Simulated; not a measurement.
# As4Ti2, HSE06: a self-consistent calculation at fixed positions

Program: an electronic-structure code (development build), plane waves with its own PAW datasets. The cell is a known structure type with other elements put in, then strained and with its atoms displaced. It was generated, and needn't be a real material.

## Input

Lengths are in Å, energies in eV and positions fractional. Keys for the starting density, mixing and convergence are left out.

```yaml
crystal:
  lattice:
    - [-3.199736, 3.150299, 2.799303]
    - [3.19241, -3.161357, 2.803574]
    - [3.196641, 3.158262, -2.811961]
  atoms:
    - { symbol: As, position: [0.643912, 0.172548, 0.812321] }
    - { symbol: As, position: [0.16481, 0.341616, 0.506715] }
    - { symbol: As, position: [0.372773, 0.848903, 0.215604] }
    - { symbol: As, position: [0.844646, 0.647752, 0.502551] }
    - { symbol: Ti, position: [0.24214, 0.244866, 0.001007] }
    - { symbol: Ti, position: [0.732584, 0.72016, 0.994701] }
kpoints:
  mp_grid: { grid: [3, 3, 2], shift: [0, 0, 0] }
magnetization:
  spin_polarized: false
scf:
  occupations: { method: methfessel_paxton, width: 0.0233 }
hamiltonian:
  pseudopotentials: { kind: paw }
  xc: hse06
basis:
  ecutwfc: 420
```

## Result

The hybrid ran on the mesh above. Its free energy and density were then corrected to a 4×4×4 mesh, by adding the change that a PBE run showed between the two meshes.

- Free energy: -24429.8827 eV per cell, -4071.6471 eV per atom (its zero depends on the PAW datasets)
- Valence electrons: 84
- k-points at the start of the run: 10
- Spin: not polarised

Electrons near each atom are the smooth valence density's integral over a sphere (radii in Å: As 1.40, Ti 1.40). The spheres may overlap, only waves up to 11 Å⁻¹ are summed, and the values aren't ionic charges.

| Atom | Electrons |
|---|---|
| As 1 | 13.99 |
| As 2 | 13.95 |
| As 3 | 13.93 |
| As 4 | 13.93 |
| Ti 5 | 10.82 |
| Ti 6 | 10.87 |

Long-wave Fourier components of the smooth valence density, as its integral over the cell times exp(-iG·r), in electrons:

| h k l | d, Å | Re | Im |
|---|---|---|---|
| 1 -1 0 | 4.491 | 3.80 | -1.54 |
| 0 0 1 | 4.487 | 1.38 | 0.33 |
| 1 0 -1 | 4.218 | -0.81 | 0.44 |
| 0 1 0 | 4.207 | -2.54 | -1.46 |
| 0 1 -1 | 4.197 | -3.29 | 0.43 |
| 1 0 0 | 4.181 | -3.48 | 0.40 |
| 1 -1 -1 | 3.195 | -2.05 | -1.40 |
| 1 -1 1 | 3.154 | 4.01 | 0.69 |
| 1 1 -1 | 2.801 | 24.9 | -2.38 |
| 1 0 -2 | 2.544 | 27.1 | 2.40 |
| 2 -1 -1 | 2.542 | -23.6 | 0.80 |
| 1 -2 0 | 2.541 | -25.6 | 1.34 |
| 0 1 1 | 2.535 | 26.0 | -2.79 |
| 0 1 -2 | 2.529 | -26.3 | -2.66 |

This state isn't known to be the ground state.
